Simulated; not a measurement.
# Pt6As2, HSE06: a self-consistent calculation at fixed positions

Program: an electronic-structure code (development build), plane waves with its own PAW datasets. The cell is a known structure type with other elements put in, then strained and with its atoms displaced. It was generated, and needn't be a real material.

## Input

Lengths are in Å, energies in eV and positions fractional. Keys for the starting density, mixing and convergence are left out.

```yaml
crystal:
  lattice:
    - [4.368844, 0.047264, -0.047569]
    - [-2.14349, 3.722008, -0.007462]
    - [-0.083537, -0.063361, 7.575044]
  atoms:
    - { symbol: Pt, position: [0.057709, 0.011914, 0.165986] }
    - { symbol: Pt, position: [0.964452, 0.979397, 0.763318] }
    - { symbol: As, position: [0.426104, 0.709908, 0.277263] }
    - { symbol: As, position: [0.711971, 0.400188, 0.719162] }
    - { symbol: Pt, position: [0.353807, 0.702275, 0.562158] }
    - { symbol: Pt, position: [0.644604, 0.322128, 0.403235] }
    - { symbol: Pt, position: [0.297441, 0.638926, 0.996503] }
    - { symbol: Pt, position: [0.672794, 0.33424, 0.050136] }
kpoints:
  mp_grid: { grid: [3, 3, 2], shift: [0, 0, 0] }
magnetization:
  spin_polarized: false
scf:
  occupations: { method: fermi_dirac }
hamiltonian:
  pseudopotentials: { kind: paw }
  xc: hse06
basis:
  ecutwfc: 420
```

## Result

The hybrid ran on the mesh above. Its free energy and density were then corrected to a 5×5×3 mesh, by adding the change that a PBE run showed between the two meshes.

- Free energy: -84864.0658 eV per cell, -10608.0082 eV per atom (its zero depends on the PAW datasets)
- Valence electrons: 138
- k-points at the start of the run: 10
- Spin: not polarised

Electrons near each atom are the smooth valence density's integral over a sphere (radii in Å: Pt 1.40, As 1.40). The spheres may overlap, only waves up to 11 Å⁻¹ are summed, and the values aren't ionic charges.

| Atom | Electrons |
|---|---|
| Pt 1 | 17.28 |
| Pt 2 | 17.19 |
| As 3 | 15.14 |
| As 4 | 14.67 |
| Pt 5 | 17.27 |
| Pt 6 | 17.28 |
| Pt 7 | 17.52 |
| Pt 8 | 17.48 |

Long-wave Fourier components of the smooth valence density, as its integral over the cell times exp(-iG·r), in electrons:

| h k l | d, Å | Re | Im |
|---|---|---|---|
| 0 0 1 | 7.573 | 8.04 | -5.76 |
| 1 0 0 | 3.808 | -13.7 | 3.27 |
| 0 0 2 | 3.787 | -3.10 | -13.7 |
| 0 1 0 | 3.745 | -10.5 | 4.48 |
| 1 -1 0 | 3.738 | -8.31 | -3.13 |
| 1 0 -1 | 3.440 | 21.7 | -15.5 |
| 0 1 -1 | 3.379 | 3.13 | -2.34 |
| 1 0 1 | 3.366 | 3.87 | 8.60 |
| 1 -1 -1 | 3.366 | 3.36 | -3.77 |
| 1 -1 1 | 3.338 | 8.89 | 1.09 |
| 0 1 1 | 3.335 | 3.36 | -4.20 |
| 1 0 -2 | 2.722 | -11.2 | -2.92 |
| 0 1 -2 | 2.684 | -22.5 | 3.97 |
| 1 -1 -2 | 2.674 | -23.6 | 7.02 |

This state isn't known to be the ground state.
